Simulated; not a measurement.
# Ca4Zn2As4, a composed functional: a self-consistent calculation at fixed positions

Program: an electronic-structure code (development build), plane waves with its own PAW datasets. The cell is a known structure type with other elements put in, then strained and with its atoms displaced. It was generated, and needn't be a real material.

## Input

Lengths are in Å, energies in eV and positions fractional. Keys for the starting density, mixing and convergence are left out.

```yaml
crystal:
  lattice:
    - [4.14152, -0.142653, -0.037399]
    - [2.343526, -8.252698, 0.153298]
    - [0.061881, 0.148837, -7.148244]
  atoms:
    - { symbol: Ca, position: [0.312908, 0.403617, 0.43255] }
    - { symbol: Ca, position: [0.720436, 0.585223, 0.936907] }
    - { symbol: Ca, position: [0.498674, 0.046706, 0.766284] }
    - { symbol: Ca, position: [0.507861, 0.929475, 0.281132] }
    - { symbol: Zn, position: [0.082437, 0.812489, 0.614857] }
    - { symbol: Zn, position: [0.926194, 0.186522, 0.103459] }
    - { symbol: As, position: [0.075143, 0.872851, 0.973498] }
    - { symbol: As, position: [0.9308, 0.126563, 0.478031] }
    - { symbol: As, position: [0.350141, 0.36967, 0.017791] }
    - { symbol: As, position: [0.692474, 0.650803, 0.502298] }
kpoints:
  mp_grid: { grid: [5, 3, 3], shift: [0.5, 0.5, 0.0] }
magnetization:
  spin_polarized: false
scf:
  occupations: { method: methfessel_paxton, width: 0.0686 }
  lower_state_search: "off"
hamiltonian:
  pseudopotentials: { kind: paw }
  xc:
    exchange: { pbe: { weight: 1.0, kappa: 0.796, mu: 0.2377 } }
    correlation: pbesol
basis:
  ecutwfc: 420
```

## Result

- Free energy: -33457.7417 eV per cell, -3345.7742 eV per atom (its zero depends on the PAW datasets)
- Energy extrapolated to zero smearing: -33457.7417 eV per cell
- Valence electrons: 124
- k-points at the start of the run: 23
- Spin: not polarised

Electrons near each atom are the smooth valence density's integral over a sphere (radii in Å: Ca 1.40, Zn 1.40, As 1.40). The spheres may overlap, only waves up to 11 Å⁻¹ are summed, and the values aren't ionic charges.

| Atom | Electrons |
|---|---|
| Ca 1 | 8.44 |
| Ca 2 | 8.46 |
| Ca 3 | 8.51 |
| Ca 4 | 8.54 |
| Zn 5 | 11.29 |
| Zn 6 | 11.18 |
| As 7 | 14.17 |
| As 8 | 14.15 |
| As 9 | 14.16 |
| As 10 | 14.18 |

Long-wave Fourier components of the smooth valence density, as its integral over the cell times exp(-iG·r), in electrons:

| h k l | d, Å | Re | Im |
|---|---|---|---|
| 0 1 0 | 8.162 | 12.2 | 1.93 |
| 0 0 1 | 7.143 | -0.35 | -0.45 |
| 0 1 -1 | 5.493 | 12.1 | -11.7 |
| 0 1 1 | 5.264 | -16.2 | -7.75 |
| 0 2 0 | 4.081 | -2.81 | 2.48 |
| 1 1 0 | 4.074 | 11.7 | 0.62 |
| 1 0 0 | 3.944 | 9.43 | 1.34 |
| 0 2 -1 | 3.610 | 0.33 | 21.1 |
| 0 0 2 | 3.571 | 43.9 | -0.90 |
| 1 1 1 | 3.553 | -2.34 | 8.79 |
| 1 1 -1 | 3.526 | 10.4 | 7.85 |
| 1 0 1 | 3.496 | 0.71 | -9.83 |
| 0 2 1 | 3.480 | 5.64 | 23.0 |
| 1 0 -1 | 3.410 | -1.81 | -13.0 |

This state isn't known to be the ground state.
